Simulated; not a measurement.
# Cd4Eu4Au4, PBE: a self-consistent calculation at fixed positions

Program: an electronic-structure code (development build), plane waves with its own PAW datasets. The cell is a crystal's, with a point defect. It was generated, and needn't be a real material.

## Input

Lengths are in Å, energies in eV and positions fractional. Keys for the starting density, mixing and convergence are left out.

```yaml
crystal:
  lattice:
    - [7.24982, -0.189876, -0.166934]
    - [-0.113289, 4.704894, -0.064802]
    - [-0.194212, -0.126356, 8.794529]
  atoms:
    - { symbol: Cd, position: [0.12063, 0.261867, 0.0633] }
    - { symbol: Eu, position: [0.342655, 0.732351, 0.56409] }
    - { symbol: Cd, position: [0.643671, 0.237396, 0.4478] }
    - { symbol: Cd, position: [0.848869, 0.742248, 0.93912] }
    - { symbol: Au, position: [0.245029, 0.240182, 0.37342] }
    - { symbol: Au, position: [0.250151, 0.728191, 0.877512] }
    - { symbol: Au, position: [0.768751, 0.259653, 0.126518] }
    - { symbol: Au, position: [0.742515, 0.735376, 0.629207] }
    - { symbol: Eu, position: [0.028462, 0.236005, 0.697353] }
    - { symbol: Eu, position: [0.459467, 0.781032, 0.194048] }
    - { symbol: Eu, position: [0.538422, 0.277651, 0.81623] }
    - { symbol: Cd, position: [0.950873, 0.748751, 0.313529] }
kpoints:
  mp_grid: { grid: [3, 4, 2], shift: [0.0, 0.5, 0.0] }
magnetization:
  spin_polarized: false
scf:
  occupations: { method: fermi_dirac }
  lower_state_search: "off"
hamiltonian:
  pseudopotentials: { kind: paw }
  xc: pbe
basis:
  ecutwfc: 420
```

## Result

- Free energy: -120660.5254 eV per cell, -10055.0438 eV per atom (its zero depends on the PAW datasets)
- Energy extrapolated to zero smearing: -120658.8025 eV per cell
- Valence electrons: 224
- k-points at the start of the run: 12
- Spin: not polarised

Electrons near each atom are the smooth valence density's integral over a sphere (radii in Å: Cd 1.40, Eu 1.40, Au 1.40). The spheres may overlap, only waves up to 11 Å⁻¹ are summed, and the values aren't ionic charges.

| Atom | Electrons |
|---|---|
| Cd 1 | 18.79 |
| Eu 2 | 14.88 |
| Cd 3 | 18.77 |
| Cd 4 | 18.77 |
| Au 5 | 17.86 |
| Au 6 | 17.89 |
| Au 7 | 17.84 |
| Au 8 | 17.88 |
| Eu 9 | 14.74 |
| Eu 10 | 14.69 |
| Eu 11 | 14.73 |
| Cd 12 | 18.60 |

Long-wave Fourier components of the smooth valence density, as its integral over the cell times exp(-iG·r), in electrons:

| h k l | d, Å | Re | Im |
|---|---|---|---|
| 0 0 1 | 8.785 | 2.51 | -3.41 |
| 1 0 0 | 7.237 | 9.45 | 6.90 |
| 1 0 -1 | 5.717 | 19.8 | 3.67 |
| 1 0 1 | 5.464 | 18.4 | -6.67 |
| 0 1 0 | 4.699 | -4.44 | -0.15 |
| 0 0 2 | 4.392 | 4.66 | 5.80 |
| 0 1 -1 | 4.196 | 11.4 | 7.65 |
| 0 1 1 | 4.093 | -19.1 | -4.67 |
| 1 -1 0 | 4.037 | 2.03 | -1.73 |
| 1 1 0 | 3.852 | -3.44 | 1.63 |
| 1 0 -2 | 3.834 | -17.5 | 3.16 |
| 1 0 2 | 3.680 | 15.3 | 1.07 |
| 1 -1 -1 | 3.668 | -1.17 | 2.67 |
| 1 -1 1 | 3.668 | -5.06 | 11.6 |

This state isn't known to be the ground state.
